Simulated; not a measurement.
# O6Cr2, RPBE +U: a self-consistent calculation at fixed positions

Program: an electronic-structure code (development build), plane waves with its own PAW datasets. The cell is strained, with displaced atoms. It was generated, and needn't be a real material.

## Input

Lengths are in Å, energies in eV and positions fractional. Keys for the starting density, mixing and convergence are left out.

```yaml
crystal:
  lattice:
    - [2.41961374, 4.35500515, -0.00794671]
    - [2.43938029, -4.36606767, -0.00886432]
    - [0.02015989, -0.00061585, -5.87841768]
  atoms:
    - { symbol: O, position: [0.12310566, 0.43640126, 0.72268089] }
    - { symbol: O, position: [0.45814838, 0.16810986, 0.24629922] }
    - { symbol: Cr, position: [0.90814211, 0.11105501, 0.76406333] }
    - { symbol: Cr, position: [0.09676663, 0.89754469, 0.22731641] }
    - { symbol: O, position: [0.88667545, 0.88301026, 0.01664253] }
    - { symbol: O, position: [0.90035718, 0.89194371, 0.50360353] }
    - { symbol: O, position: [0.66159076, 0.22634632, 0.75815631] }
    - { symbol: O, position: [0.20258214, 0.65730435, 0.23627978] }
kpoints:
  mp_grid: { grid: [4, 4, 3], shift: [0.0, 0.0, 0.5] }
magnetization:
  spin_polarized: true
scf:
  occupations: { method: fermi_dirac }
hamiltonian:
  pseudopotentials: { kind: paw }
  xc: rpbe
  hubbard:
    projectors: all-electron-ortho-atomic
    sites: [{ species: Cr, l: d, u_eff: 2.65 }]
    double_counting: amf
basis:
  ecutwfc: 420
```

## Result

- Free energy: -10174.6574 eV per cell, -1271.8322 eV per atom (its zero depends on the PAW datasets)
- Energy extrapolated to zero smearing: -10174.6568 eV per cell
- Valence electrons: 64
- k-points at the start of the run: 26
- Spin: collinear, with every site's spin moment under 0.01 μB

Electrons near each atom are the smooth valence density's integral over a sphere (radii in Å: O 0.95, Cr 1.40). The spheres may overlap, only waves up to 11 Å⁻¹ are summed, and the values aren't ionic charges.

| Atom | Electrons |
|---|---|
| O 1 | 6.00 |
| O 2 | 5.65 |
| Cr 3 | 16.77 |
| Cr 4 | 16.98 |
| O 5 | 5.86 |
| O 6 | 5.61 |
| O 7 | 5.64 |
| O 8 | 5.73 |

Long-wave Fourier components of the smooth valence density, as its integral over the cell times exp(-iG·r), in electrons:

| h k l | d, Å | Re | Im |
|---|---|---|---|
| 0 0 1 | 5.878 | 2.62 | -0.55 |
| 1 -1 0 | 4.361 | 4.01 | -1.26 |
| 0 1 0 | 4.253 | 20.7 | -1.01 |
| 1 0 0 | 4.236 | 23.6 | 0.69 |
| 1 -1 -1 | 3.502 | 24.9 | -0.19 |
| 1 -1 1 | 3.502 | -24.3 | -2.27 |
| 0 1 1 | 3.456 | 21.1 | -3.11 |
| 1 0 1 | 3.446 | -16.4 | 4.32 |
| 0 1 -1 | 3.436 | -16.6 | 4.69 |
| 1 0 -1 | 3.427 | 18.2 | -3.66 |
| 0 0 2 | 2.939 | -25.9 | -4.09 |
| 1 -2 0 | 2.500 | 6.37 | -13.1 |
| 2 -1 0 | 2.490 | 5.99 | 13.5 |
| 1 -1 -2 | 2.437 | 14.4 | 0.79 |

This state isn't known to be the ground state.
